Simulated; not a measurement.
# K4H4O4, a composed functional: a self-consistent calculation at fixed positions

Program: an electronic-structure code (development build), plane waves with its own PAW datasets. The cell is strained, with displaced atoms. It was generated, and needn't be a real material.

## Input

Lengths are in Å, energies in eV and positions fractional. Keys for the starting density, mixing and convergence are left out.

```yaml
crystal:
  lattice:
    - [6.095477, -0.012291, 0.048985]
    - [-0.008208, 4.111259, 0.009648]
    - [-2.714146, 0.023312, 7.051356]
  atoms:
    - { symbol: K, position: [0.77753, 0.236238, 0.052969] }
    - { symbol: K, position: [0.743791, 0.745223, 0.451594] }
    - { symbol: K, position: [0.222587, 0.739934, 0.932101] }
    - { symbol: K, position: [0.269416, 0.235228, 0.562877] }
    - { symbol: H, position: [0.308305, 0.14373, 0.240106] }
    - { symbol: H, position: [0.197983, 0.635177, 0.261477] }
    - { symbol: H, position: [0.698952, 0.837701, 0.759969] }
    - { symbol: H, position: [0.818931, 0.360789, 0.737411] }
    - { symbol: O, position: [0.453998, 0.256254, 0.209633] }
    - { symbol: O, position: [0.041101, 0.767136, 0.274006] }
    - { symbol: O, position: [0.540294, 0.736543, 0.791598] }
    - { symbol: O, position: [0.941881, 0.254568, 0.707902] }
kpoints:
  mp_grid: { grid: [3, 5, 3], shift: [0.5, 0.5, 0.5] }
magnetization:
  spin_polarized: false
scf:
  occupations: { method: fermi_dirac, width: 0.0113 }
  lower_state_search: "off"
hamiltonian:
  pseudopotentials: { kind: paw }
  xc: { exchange: { rpw86: 0.58, rpbe: 0.42 }, correlation: lda }
basis:
  ecutwfc: 420
```

## Result

- Free energy: -8671.2909 eV per cell, -722.6076 eV per atom (its zero depends on the PAW datasets)
- Energy extrapolated to zero smearing: -8671.2909 eV per cell
- Valence electrons: 64
- k-points at the start of the run: 23
- Spin: not polarised

Electrons near each atom are the smooth valence density's integral over a sphere (radii in Å: K 1.40, H 0.66, O 0.95). The spheres may overlap, only waves up to 11 Å⁻¹ are summed, and the values aren't ionic charges.

| Atom | Electrons |
|---|---|
| K 1 | 7.87 |
| K 2 | 7.88 |
| K 3 | 7.88 |
| K 4 | 7.87 |
| H 5 | 0.83 |
| H 6 | 0.76 |
| H 7 | 0.75 |
| H 8 | 1.10 |
| O 9 | 5.68 |
| O 10 | 5.66 |
| O 11 | 5.65 |
| O 12 | 5.83 |

Long-wave Fourier components of the smooth valence density, as its integral over the cell times exp(-iG·r), in electrons:

| h k l | d, Å | Re | Im |
|---|---|---|---|
| 0 0 1 | 7.073 | 0.41 | 1.16 |
| 1 0 0 | 5.706 | 1.23 | 0.42 |
| 1 0 -1 | 5.482 | -2.65 | 0.00 |
| 0 1 0 | 4.111 | 0.21 | 0.00 |
| 1 0 1 | 3.831 | -1.48 | -0.69 |
| 1 0 -2 | 3.632 | 0.02 | 1.87 |
| 0 1 1 | 3.562 | -0.53 | -0.77 |
| 0 1 -1 | 3.547 | 0.02 | 1.20 |
| 0 0 2 | 3.536 | -3.15 | -1.02 |
| 1 -1 0 | 3.339 | 0.20 | -0.61 |
| 1 1 0 | 3.332 | 0.56 | 0.38 |
| 1 -1 -1 | 3.298 | -1.12 | 2.48 |
| 1 1 -1 | 3.280 | 0.92 | 1.29 |
| 2 0 -1 | 3.043 | 1.05 | 0.10 |

This state isn't known to be the ground state.
